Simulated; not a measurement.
# Al16N15, r2SCAN: a self-consistent calculation at fixed positions

Program: an electronic-structure code (development build), plane waves with its own PAW datasets. The cell is a crystal's, with a point defect. It was generated, and needn't be a real material.

## Input

Lengths are in Å, energies in eV and positions fractional. Keys for the starting density, mixing and convergence are left out.

```yaml
crystal:
  lattice:
    - [-4.43355512, 4.43355512, 4.43355512]
    - [4.43355512, -4.43355512, 4.43355512]
    - [4.43355512, 4.43355512, -4.43355512]
  atoms:
    - { symbol: Al, position: [0.0, 0.0, 0.0], spin: 0.25 }
    - { symbol: Al, position: [0.0, 0.25, 0.75], spin: 0.25 }
    - { symbol: Al, position: [0.0, 0.5, 0.5] }
    - { symbol: Al, position: [0.0, 0.75, 0.25] }
    - { symbol: Al, position: [0.25, 0.0, 0.75], spin: 0.25 }
    - { symbol: Al, position: [0.25, 0.25, 0.5] }
    - { symbol: Al, position: [0.25, 0.5, 0.25] }
    - { symbol: Al, position: [0.25, 0.75, 0.0] }
    - { symbol: Al, position: [0.5, 0.0, 0.5] }
    - { symbol: Al, position: [0.5, 0.25, 0.25] }
    - { symbol: Al, position: [0.5, 0.5, 0.0] }
    - { symbol: Al, position: [0.5, 0.75, 0.75] }
    - { symbol: Al, position: [0.75, 0.0, 0.25] }
    - { symbol: Al, position: [0.75, 0.25, 0.0] }
    - { symbol: Al, position: [0.75, 0.5, 0.75] }
    - { symbol: Al, position: [0.75, 0.75, 0.5], spin: 0.25 }
    - { symbol: "N", position: [0.25, 0.25, 0.25] }
    - { symbol: "N", position: [0.25, 0.5, 0.0] }
    - { symbol: "N", position: [0.25, 0.75, 0.75] }
    - { symbol: "N", position: [0.25, 0.0, 0.5] }
    - { symbol: "N", position: [0.5, 0.25, 0.0] }
    - { symbol: "N", position: [0.5, 0.5, 0.75] }
    - { symbol: "N", position: [0.5, 0.75, 0.5] }
    - { symbol: "N", position: [0.5, 0.0, 0.25] }
    - { symbol: "N", position: [0.75, 0.25, 0.75] }
    - { symbol: "N", position: [0.75, 0.5, 0.5] }
    - { symbol: "N", position: [0.75, 0.75, 0.25] }
    - { symbol: "N", position: [0.75, 0.0, 0.0] }
    - { symbol: "N", position: [0.0, 0.25, 0.5] }
    - { symbol: "N", position: [0.0, 0.5, 0.25] }
    - { symbol: "N", position: [0.0, 0.75, 0.0] }
kpoints:
  mp_grid: { grid: [3, 3, 3], shift: [0.0, 0.0, 0.0] }
magnetization:
  spin_polarized: true
scf:
  occupations: { method: fermi_dirac, width: 0.0573 }
hamiltonian:
  pseudopotentials: { kind: paw }
  xc: r2scan
basis:
  ecutwfc: 500
total_charge: 2
```

## Result

- Free energy: -14479.4565 eV per cell, -467.0792 eV per atom (its zero depends on the PAW datasets)
- Energy extrapolated to zero smearing: -14479.4447 eV per cell
- Valence electrons: 121
- k-points at the start of the run: 4
- Spin: collinear
- Total spin moment of the cell: about 0.9 μB

Electrons near each atom are the smooth valence density's integral over a sphere (radii in Å: Al 1.40, N 1.02). The spheres may overlap, only waves up to 11 Å⁻¹ are summed, and the values aren't ionic charges. The spin moments are the program's own, from other spheres that don't overlap.

| Atom | Electrons | Spin moment, μB |
|---|---|---|
| Al 1 | 2.77 | 0.01 |
| Al 2 | 2.77 | 0.01 |
| Al 3 | 3.17 | 0.00 |
| Al 4 | 3.17 | 0.00 |
| Al 5 | 2.77 | 0.01 |
| Al 6 | 3.17 | 0.00 |
| Al 7 | 3.17 | 0.00 |
| Al 8 | 3.17 | 0.00 |
| Al 9 | 3.17 | 0.00 |
| Al 10 | 3.17 | 0.00 |
| Al 11 | 3.17 | 0.00 |
| Al 12 | 3.17 | 0.00 |
| Al 13 | 3.17 | 0.00 |
| Al 14 | 3.17 | 0.00 |
| Al 15 | 3.17 | 0.00 |
| Al 16 | 2.77 | 0.01 |
| N 17 | 5.11 | 0.03 |
| N 18 | 5.11 | 0.03 |
| N 19 | 5.11 | 0.03 |
| N 20 | 5.11 | 0.03 |
| N 21 | 5.11 | 0.03 |
| N 22 | 5.12 | 0.02 |
| N 23 | 5.11 | 0.03 |
| N 24 | 5.12 | 0.02 |
| N 25 | 5.11 | 0.03 |
| N 26 | 5.11 | 0.03 |
| N 27 | 5.11 | 0.03 |
| N 28 | 5.11 | 0.03 |
| N 29 | 5.11 | 0.03 |
| N 30 | 5.12 | 0.02 |
| N 31 | 5.11 | 0.03 |

Long-wave Fourier components of the smooth valence density, as its integral over the cell times exp(-iG·r), in electrons:

| h k l | d, Å | Re | Im |
|---|---|---|---|
| 0 0 1 | 6.270 | 0.00 | -4.87 |
| 0 1 0 | 6.270 | -4.87 | 0.00 |
| 0 1 -1 | 6.270 | 0.00 | 4.87 |
| 1 0 0 | 6.270 | -4.87 | 0.00 |
| 1 0 -1 | 6.270 | 0.00 | 4.87 |
| 1 -1 0 | 6.270 | -4.87 | 0.00 |
| 1 1 -1 | 4.434 | 0.00 | 4.49 |
| 1 -1 1 | 4.434 | 0.00 | -4.49 |
| 1 -1 -1 | 4.434 | 0.00 | 4.49 |
| 0 1 1 | 3.620 | -0.03 | -4.21 |
| 0 1 -2 | 3.620 | 4.21 | -0.03 |
| 0 2 -1 | 3.620 | -0.03 | 4.21 |
| 1 0 1 | 3.620 | -0.03 | -4.21 |
| 1 0 -2 | 3.620 | 4.21 | -0.03 |

This state isn't known to be the ground state.
